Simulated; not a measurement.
# HEr2O6Co, PBE +U: a self-consistent calculation at fixed positions

Program: an electronic-structure code (development build), plane waves with its own PAW datasets. The cell is a known structure type with other elements put in, at an estimated volume. It was generated, and needn't be a real material.

## Input

Lengths are in Å, energies in eV and positions fractional. Keys for the starting density, mixing and convergence are left out.

```yaml
crystal:
  lattice:
    - [0.0, 3.70485876, 3.70485876]
    - [3.70485876, 0.0, 3.70485876]
    - [3.70485876, 3.70485876, 0.0]
  atoms:
    - { symbol: H, position: [0.0, 0.0, 0.0], spin: 0.0 }
    - { symbol: Er, position: [0.25, 0.25, 0.25], spin: 3.0 }
    - { symbol: Er, position: [0.75, 0.75, 0.75], spin: 3.0 }
    - { symbol: O, position: [0.75, 0.25, 0.25], spin: 0.0 }
    - { symbol: O, position: [0.25, 0.75, 0.25], spin: 0.0 }
    - { symbol: O, position: [0.25, 0.75, 0.75], spin: 0.0 }
    - { symbol: O, position: [0.75, 0.25, 0.75], spin: 0.0 }
    - { symbol: O, position: [0.25, 0.25, 0.75], spin: 0.0 }
    - { symbol: O, position: [0.75, 0.75, 0.25], spin: 0.0 }
    - { symbol: Co, position: [0.5, 0.5, 0.5], spin: 3.0 }
kpoints:
  mp_grid: { grid: [4, 4, 4], shift: [0.0, 0.0, 0.0] }
magnetization:
  spin_polarized: true
scf:
  occupations: { method: fermi_dirac }
hamiltonian:
  pseudopotentials: { kind: paw }
  xc: pbe
  hubbard:
    projectors: all-electron-ortho-atomic
    sites: [{ species: Co, l: d, u_eff: 4.69 }]
basis:
  ecutwfc: 420
```

## Result

- Free energy: -32718.8456 eV per cell, -3271.8846 eV per atom (its zero depends on the PAW datasets)
- Energy extrapolated to zero smearing: -32718.7306 eV per cell
- Valence electrons: 98
- k-points at the start of the run: 36 (the crystal's symmetry wasn't imposed)
- Spin: collinear
- Total spin moment of the cell: about 7.3 μB

Electrons near each atom are the smooth valence density's integral over a sphere (radii in Å: H 0.66, Er 1.40, O 0.95, Co 1.39). The spheres may overlap, only waves up to 11 Å⁻¹ are summed, and the values aren't ionic charges. The spin moments are the program's own, from other spheres that don't overlap.

| Atom | Electrons | Spin moment, μB |
|---|---|---|
| H 1 | 0.31 | 0.00 |
| Er 2 | 19.70 | 2.82 |
| Er 3 | 19.70 | 2.82 |
| O 4 | 5.61 | 0.07 |
| O 5 | 5.61 | 0.07 |
| O 6 | 5.61 | 0.07 |
| O 7 | 5.61 | 0.07 |
| O 8 | 5.61 | 0.07 |
| O 9 | 5.61 | 0.07 |
| Co 10 | 18.51 | 1.08 |

Eigenvalues of the Hubbard occupation matrices (spin up; spin down):

- Co 10 3d: 0.59 0.59 0.99 0.99 1.00; 0.17 0.45 0.45 0.96 0.97

Long-wave Fourier components of the smooth valence density, as its integral over the cell times exp(-iG·r), in electrons:

| h k l | d, Å | Re | Im |
|---|---|---|---|
| 0 1 0 | 4.278 | -13.6 | 0.00 |
| 1 0 0 | 4.278 | -13.6 | 0.00 |
| 0 0 1 | 4.278 | -13.6 | 0.00 |
| 1 1 1 | 4.278 | -13.6 | 0.00 |
| 0 1 1 | 3.705 | -8.28 | 0.00 |
| 1 0 1 | 3.705 | -8.28 | 0.00 |
| 1 1 0 | 3.705 | -8.28 | 0.00 |
| 0 1 -1 | 2.620 | 29.9 | 0.00 |
| 1 0 -1 | 2.620 | 29.9 | 0.00 |
| 1 -1 0 | 2.620 | 29.9 | 0.00 |
| 1 1 2 | 2.620 | 29.9 | 0.00 |
| 1 2 1 | 2.620 | 29.9 | 0.00 |
| 2 1 1 | 2.620 | 29.9 | 0.00 |
| 1 -1 1 | 2.234 | -10.2 | 0.00 |

A later search on this cell and these settings reached a state 2.4 meV per atom lower, so the state above isn't the ground state. An open f shell has many self-consistent states, and a run often ends in a higher one.
